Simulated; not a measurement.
# N4Bi4Ca11Nd, RPBE: a self-consistent calculation at fixed positions

Program: an electronic-structure code (development build), plane waves with its own PAW datasets. The cell is a crystal's, with a point defect. It was generated, and needn't be a real material.

## Input

Lengths are in Å, energies in eV and positions fractional. Keys for the starting density, mixing and convergence are left out.

```yaml
crystal:
  lattice:
    - [4.878814, -0.049941, -4.958257]
    - [-0.001997, 9.875445, 0.097885]
    - [4.795023, 0.047944, 4.874466]
  atoms:
    - { symbol: "N", position: [0.996428, 0.244874, 0.512236] }
    - { symbol: "N", position: [0.996254, 0.734106, 0.508942] }
    - { symbol: "N", position: [0.513968, 0.243535, 0.989074] }
    - { symbol: "N", position: [0.489754, 0.741482, 0.023702] }
    - { symbol: Bi, position: [0.00256, 0.008657, 0.998087] }
    - { symbol: Bi, position: [0.01329, 0.505109, 0.000216] }
    - { symbol: Bi, position: [0.513499, 0.990195, 0.503193] }
    - { symbol: Bi, position: [0.489858, 0.49687, 0.500883] }
    - { symbol: Ca, position: [0.246621, 0.246515, 0.751975] }
    - { symbol: Ca, position: [0.257105, 0.74696, 0.744662] }
    - { symbol: Nd, position: [0.753879, 0.234508, 0.24132] }
    - { symbol: Ca, position: [0.730295, 0.756306, 0.256565] }
    - { symbol: Ca, position: [0.014114, 0.002325, 0.512785] }
    - { symbol: Ca, position: [0.995466, 0.495229, 0.489703] }
    - { symbol: Ca, position: [0.48461, 0.006837, 0.98664] }
    - { symbol: Ca, position: [0.500682, 0.520043, 0.997182] }
    - { symbol: Ca, position: [0.262864, 0.24012, 0.252492] }
    - { symbol: Ca, position: [0.237739, 0.749028, 0.269738] }
    - { symbol: Ca, position: [0.766486, 0.245727, 0.749886] }
    - { symbol: Ca, position: [0.761523, 0.746434, 0.736563] }
kpoints:
  mp_grid: { grid: [3, 2, 3], shift: [0.5, 0.0, 0.5] }
magnetization:
  spin_polarized: false
scf:
  occupations: { method: fermi_dirac }
  lower_state_search: "off"
hamiltonian:
  pseudopotentials: { kind: paw }
  xc: rpbe
basis:
  ecutwfc: 420
```

## Result

- Free energy: -78581.4063 eV per cell, -3929.0703 eV per atom (its zero depends on the PAW datasets)
- Energy extrapolated to zero smearing: -78581.0129 eV per cell
- Valence electrons: 204
- k-points at the start of the run: 10
- Spin: not polarised

Electrons near each atom are the smooth valence density's integral over a sphere (radii in Å: N 1.02, Bi 1.40, Ca 1.40, Nd 1.40). The spheres may overlap, only waves up to 11 Å⁻¹ are summed, and the values aren't ionic charges.

| Atom | Electrons |
|---|---|
| N 1 | 4.79 |
| N 2 | 4.78 |
| N 3 | 4.76 |
| N 4 | 4.76 |
| Bi 5 | 13.02 |
| Bi 6 | 12.99 |
| Bi 7 | 13.02 |
| Bi 8 | 13.00 |
| Ca 9 | 8.57 |
| Ca 10 | 8.55 |
| Nd 11 | 11.63 |
| Ca 12 | 8.57 |
| Ca 13 | 8.54 |
| Ca 14 | 8.55 |
| Ca 15 | 8.55 |
| Ca 16 | 8.60 |
| Ca 17 | 8.50 |
| Ca 18 | 8.56 |
| Ca 19 | 8.60 |
| Ca 20 | 8.56 |

Long-wave Fourier components of the smooth valence density, as its integral over the cell times exp(-iG·r), in electrons:

| h k l | d, Å | Re | Im |
|---|---|---|---|
| 0 1 0 | 9.874 | 1.79 | -2.84 |
| 1 0 0 | 6.955 | 0.55 | 1.08 |
| 0 0 1 | 6.836 | -1.82 | -1.34 |
| 1 -1 0 | 5.724 | -3.75 | 4.56 |
| 0 1 1 | 5.657 | -1.21 | -2.34 |
| 1 1 0 | 5.648 | 3.16 | -0.77 |
| 0 1 -1 | 5.585 | 1.94 | -2.95 |
| 0 2 0 | 4.937 | -5.04 | -8.40 |
| 1 0 -1 | 4.915 | -5.04 | -3.02 |
| 1 0 1 | 4.836 | 0.12 | 1.12 |
| 1 -1 -1 | 4.435 | -1.74 | -3.27 |
| 1 1 -1 | 4.366 | 0.71 | 0.69 |
| 1 -1 1 | 4.344 | 0.39 | 2.26 |
| 1 1 1 | 4.343 | 2.15 | -2.49 |

This state isn't known to be the ground state.
